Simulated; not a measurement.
# SrP2O8Zr, a composed functional: a self-consistent calculation at fixed positions

Program: an electronic-structure code (development build), plane waves with its own PAW datasets. The cell is a known structure type with other elements put in, then strained and with its atoms displaced. It was generated, and needn't be a real material.

## Input

Lengths are in Å, energies in eV and positions fractional. Keys for the starting density, mixing and convergence are left out.

```yaml
crystal:
  lattice:
    - [5.306758, -0.110754, 0.117039]
    - [-2.749295, 4.626167, -0.054774]
    - [0.175441, 0.006483, 7.907073]
  atoms:
    - { symbol: Sr, position: [3.6e-05, 0.997188, 0.983948] }
    - { symbol: P, position: [0.309573, 0.652484, 0.740518] }
    - { symbol: P, position: [0.659519, 0.32828, 0.270224] }
    - { symbol: O, position: [0.329682, 0.670414, 0.93131] }
    - { symbol: O, position: [0.655056, 0.337534, 0.064637] }
    - { symbol: Zr, position: [0.984587, 0.981285, 0.495308] }
    - { symbol: O, position: [0.184102, 0.34633, 0.659794] }
    - { symbol: O, position: [0.647188, 0.827101, 0.659127] }
    - { symbol: O, position: [0.166342, 0.831354, 0.668145] }
    - { symbol: O, position: [0.33455, 0.164055, 0.312042] }
    - { symbol: O, position: [0.833488, 0.642448, 0.327731] }
    - { symbol: O, position: [0.806627, 0.186951, 0.33002] }
kpoints:
  mp_grid: { grid: [4, 4, 3], shift: [0.0, 0.0, 0.5] }
magnetization:
  spin_polarized: false
scf:
  occupations: { method: fermi_dirac }
  lower_state_search: "off"
hamiltonian:
  pseudopotentials: { kind: paw }
  xc: { exchange: { pbe: 0.64, b88: 0.36 }, correlation: pbe }
basis:
  ecutwfc: 420
```

## Result

- Free energy: -13806.5626 eV per cell, -1150.5469 eV per atom (its zero depends on the PAW datasets)
- Energy extrapolated to zero smearing: -13806.5626 eV per cell
- Valence electrons: 80
- k-points at the start of the run: 26
- Spin: not polarised

Electrons near each atom are the smooth valence density's integral over a sphere (radii in Å: Sr 1.40, P 1.39, O 0.95, Zr 1.40). The spheres may overlap, only waves up to 11 Å⁻¹ are summed, and the values aren't ionic charges.

| Atom | Electrons |
|---|---|
| Sr 1 | 7.83 |
| P 2 | 8.94 |
| P 3 | 10.32 |
| O 4 | 5.84 |
| O 5 | 5.75 |
| Zr 6 | 10.29 |
| O 7 | 5.91 |
| O 8 | 5.90 |
| O 9 | 5.83 |
| O 10 | 6.00 |
| O 11 | 5.98 |
| O 12 | 6.01 |

Long-wave Fourier components of the smooth valence density, as the integral over the cell of the density times exp(-iG·r), in electrons:

| h k l | d, Å | Re | Im |
|---|---|---|---|
| 0 0 1 | 7.901 | -8.84 | -0.10 |
| 1 -1 0 | 4.670 | 9.72 | -2.13 |
| 0 1 0 | 4.568 | 9.87 | 0.59 |
| 1 0 0 | 4.503 | 9.89 | 0.12 |
| 1 -1 1 | 4.088 | -24.5 | 0.51 |
| 1 0 1 | 3.980 | 8.30 | -0.37 |
| 0 1 1 | 3.960 | -24.1 | -0.32 |
| 1 -1 -1 | 3.956 | 9.72 | -1.85 |
| 0 0 2 | 3.951 | -0.77 | 0.59 |
| 0 1 -1 | 3.949 | 9.13 | -1.51 |
| 1 0 -1 | 3.848 | -24.0 | -2.09 |
| 1 -1 2 | 3.073 | 10.1 | 0.48 |
| 1 0 2 | 3.029 | 4.61 | 3.17 |
| 0 1 2 | 2.993 | 8.24 | 2.23 |

This state isn't known to be the ground state.
